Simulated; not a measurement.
# Mn2S4Cs4, PBE: a self-consistent calculation at fixed positions

Program: an electronic-structure code (development build), plane waves with its own PAW datasets. The cell is disordered. It was generated, and needn't be a real material.

## Input

Lengths are in Å, energies in eV and positions fractional. Keys for the starting density, mixing and convergence are left out.

```yaml
crystal:
  lattice:
    - [6.107346, 1.189345, -0.284405]
    - [-0.799697, 8.304149, -0.57483]
    - [-0.196233, -0.547739, 7.050677]
  atoms:
    - { symbol: Mn, position: [0.313831, 0.75348, 0.01689] }
    - { symbol: Mn, position: [0.663723, 0.463586, 0.448236] }
    - { symbol: S, position: [0.968526, 0.962224, 0.027828] }
    - { symbol: S, position: [0.5537, 0.7852, 0.700329] }
    - { symbol: S, position: [0.584788, 0.331291, 0.759864] }
    - { symbol: S, position: [0.253759, 0.313983, 0.929716] }
    - { symbol: Cs, position: [0.519127, 0.096977, 0.238895] }
    - { symbol: Cs, position: [0.062121, 0.038729, 0.602068] }
    - { symbol: Cs, position: [0.840593, 0.593223, 0.060311] }
    - { symbol: Cs, position: [0.166693, 0.546342, 0.581635] }
kpoints:
  mp_grid: { grid: [3, 3, 3], shift: [0.0, 0.5, 0.0] }
magnetization:
  spin_polarized: false
scf:
  occupations: { method: fermi_dirac }
  lower_state_search: "off"
hamiltonian:
  pseudopotentials: { kind: paw }
  xc: pbe
basis:
  ecutwfc: 420
```

## Result

- Free energy: -34083.4181 eV per cell, -3408.3418 eV per atom (its zero depends on the PAW datasets)
- Energy extrapolated to zero smearing: -34082.9416 eV per cell
- Valence electrons: 90
- k-points at the start of the run: 14
- Spin: not polarised

Electrons near each atom are the smooth valence density's integral over a sphere (radii in Å: Mn 1.40, S 1.32, Cs 1.40). The spheres may overlap, only waves up to 11 Å⁻¹ are summed, and the values aren't ionic charges.

| Atom | Electrons |
|---|---|
| Mn 1 | 13.84 |
| Mn 2 | 13.87 |
| S 3 | 5.11 |
| S 4 | 5.05 |
| S 5 | 5.08 |
| S 6 | 5.09 |
| Cs 7 | 6.69 |
| Cs 8 | 6.70 |
| Cs 9 | 6.70 |
| Cs 10 | 6.72 |

Long-wave Fourier components of the smooth valence density, as its integral over the cell times exp(-iG·r), in electrons:

| h k l | d, Å | Re | Im |
|---|---|---|---|
| 0 1 0 | 8.245 | -11.7 | 7.98 |
| 0 0 1 | 6.983 | 4.64 | 3.91 |
| 1 0 0 | 6.181 | -10.1 | -2.57 |
| 0 1 -1 | 5.724 | 11.0 | 15.5 |
| 1 1 0 | 5.168 | 16.0 | -8.61 |
| 0 1 1 | 5.005 | 10.8 | 12.4 |
| 1 0 -1 | 4.809 | -4.03 | -18.0 |
| 1 -1 0 | 4.750 | -2.20 | -11.0 |
| 1 1 -1 | 4.481 | -2.50 | 1.55 |
| 1 0 1 | 4.466 | 8.83 | -12.4 |
| 0 2 0 | 4.122 | 5.94 | 1.76 |
| 1 -1 1 | 3.966 | -17.2 | 14.3 |
| 1 -1 -1 | 3.890 | -0.01 | 2.13 |
| 1 1 1 | 3.889 | -2.76 | 6.16 |

This state isn't known to be the ground state.
